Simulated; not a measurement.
# W2O4, PBE +U: a self-consistent calculation at fixed positions

Program: an electronic-structure code (development build), plane waves with its own PAW datasets. The cell is a known structure type with other elements put in, at an estimated volume. It was generated, and needn't be a real material.

## Input

Lengths are in Å, energies in eV and positions fractional. Keys for the starting density, mixing and convergence are left out.

```yaml
crystal:
  lattice:
    - [4.68696654, 0.0, 0.0]
    - [0.0, 4.68696654, 0.0]
    - [0.0, 0.0, 3.08098531]
  atoms:
    - { symbol: W, position: [0.0, 0.0, 0.0], spin: 2.0 }
    - { symbol: W, position: [0.5, 0.5, 0.5], spin: 2.0 }
    - { symbol: O, position: [0.304, 0.304, 0.0] }
    - { symbol: O, position: [0.696, 0.696, 0.0] }
    - { symbol: O, position: [0.804, 0.196, 0.5] }
    - { symbol: O, position: [0.196, 0.804, 0.5] }
kpoints:
  mp_grid: { grid: [4, 4, 6], shift: [0.5, 0.5, 0.0] }
magnetization:
  spin_polarized: true
scf:
  occupations: { method: gaussian, width: 0.0177 }
hamiltonian:
  pseudopotentials: { kind: paw }
  xc: pbe
  hubbard:
    projectors: all-electron-ortho-atomic
    sites: [{ species: W, l: d, u_eff: 1.09 }]
basis:
  ecutwfc: 420
```

## Result

- Free energy: -23036.9248 eV per cell, -3839.4875 eV per atom (its zero depends on the PAW datasets)
- Energy extrapolated to zero smearing: -23036.9245 eV per cell
- Valence electrons: 52
- k-points at the start of the run: 12
- Spin: collinear
- Total spin moment of the cell: about 4.0 μB

Electrons near each atom are the smooth valence density's integral over a sphere (radii in Å: W 1.40, O 0.95). The spheres may overlap, only waves up to 11 Å⁻¹ are summed, and the values aren't ionic charges. The spin moments are the program's own, from other spheres that don't overlap.

| Atom | Electrons | Spin moment, μB |
|---|---|---|
| W 1 | 12.97 | 0.98 |
| W 2 | 12.97 | 0.98 |
| O 3 | 5.84 | 0.03 |
| O 4 | 5.84 | 0.03 |
| O 5 | 5.84 | 0.03 |
| O 6 | 5.84 | 0.03 |

Long-wave Fourier components of the smooth valence density, as its integral over the cell times exp(-iG·r), in electrons:

| h k l | d, Å | Re | Im |
|---|---|---|---|
| 1 1 0 | 3.314 | 18.1 | 0.00 |
| 1 -1 0 | 3.314 | 18.1 | 0.00 |
| 0 1 1 | 2.575 | 6.72 | 0.00 |
| 0 1 -1 | 2.575 | 6.72 | 0.00 |
| 1 0 1 | 2.575 | 6.72 | 0.00 |
| 1 0 -1 | 2.575 | 6.72 | 0.00 |
| 0 2 0 | 2.344 | -0.79 | 0.00 |
| 2 0 0 | 2.344 | -0.79 | 0.00 |
| 1 1 1 | 2.256 | -12.5 | 0.00 |
| 1 1 -1 | 2.256 | -12.5 | 0.00 |
| 1 -1 1 | 2.256 | 12.5 | 0.00 |
| 1 -1 -1 | 2.256 | 12.5 | 0.00 |
| 1 2 0 | 2.096 | 7.74 | 0.00 |
| 1 -2 0 | 2.096 | -7.74 | 0.00 |

This state isn't known to be the ground state.
